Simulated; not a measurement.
# ZrO2, PBE0: a self-consistent calculation at fixed positions

Program: an electronic-structure code (development build), plane waves with its own PAW datasets. The cell matches entry 1521753 of the Crystallography Open Database, at 1.036 times its volume per atom.

## Input

Lengths are in Å, energies in eV and positions fractional. Keys for the starting density, mixing and convergence are left out.

```yaml
crystal:
  lattice:
    - [0.0, 2.57519258, 2.57519258]
    - [2.57519258, 0.0, 2.57519258]
    - [2.57519258, 2.57519258, 0.0]
  atoms:
    - { symbol: Zr, position: [0.0, 0.0, 0.0] }
    - { symbol: O, position: [0.25, 0.25, 0.25] }
    - { symbol: O, position: [0.75, 0.75, 0.75] }
kpoints:
  mp_grid: { grid: [2, 2, 2], shift: [0, 0, 0] }
magnetization:
  spin_polarized: false
scf:
  occupations: { method: fermi_dirac }
hamiltonian:
  pseudopotentials: { kind: paw }
  xc: pbe0
basis:
  ecutwfc: 420
```

## Result

The hybrid ran on the mesh above. Its free energy and density were then corrected to a 6×6×6 mesh, by adding the change that a PBE run showed between the two meshes.

- Free energy: -5325.9669 eV per cell, -1775.3223 eV per atom (its zero depends on the PAW datasets)
- Valence electrons: 24
- k-points at the start of the run: 3
- Spin: not polarised

Electrons near each atom are the smooth valence density's integral over a sphere (radii in Å: Zr 1.40, O 0.95). The spheres may overlap, only waves up to 11 Å⁻¹ are summed, and the values aren't ionic charges.

| Atom | Electrons |
|---|---|
| Zr 1 | 9.98 |
| O 2 | 5.81 |
| O 3 | 5.81 |

Long-wave Fourier components of the smooth valence density, as its integral over the cell times exp(-iG·r), in electrons:

| h k l | d, Å | Re | Im |
|---|---|---|---|
| 0 0 1 | 2.974 | 5.75 | 0.00 |
| 0 1 0 | 2.974 | 5.75 | 0.00 |
| 1 0 0 | 2.974 | 5.75 | 0.00 |
| 1 1 1 | 2.974 | 5.75 | 0.00 |
| 0 1 1 | 2.575 | -3.41 | 0.00 |
| 1 0 1 | 2.575 | -3.41 | 0.00 |
| 1 1 0 | 2.575 | -3.41 | 0.00 |
| 0 1 -1 | 1.821 | 7.88 | 0.00 |
| 1 0 -1 | 1.821 | 7.88 | 0.00 |
| 1 1 2 | 1.821 | 7.88 | 0.00 |
| 1 2 1 | 1.821 | 7.88 | 0.00 |
| 1 -1 0 | 1.821 | 7.88 | 0.00 |
| 2 1 1 | 1.821 | 7.88 | 0.00 |
| 0 1 2 | 1.553 | 1.61 | 0.00 |

This state isn't known to be the ground state.
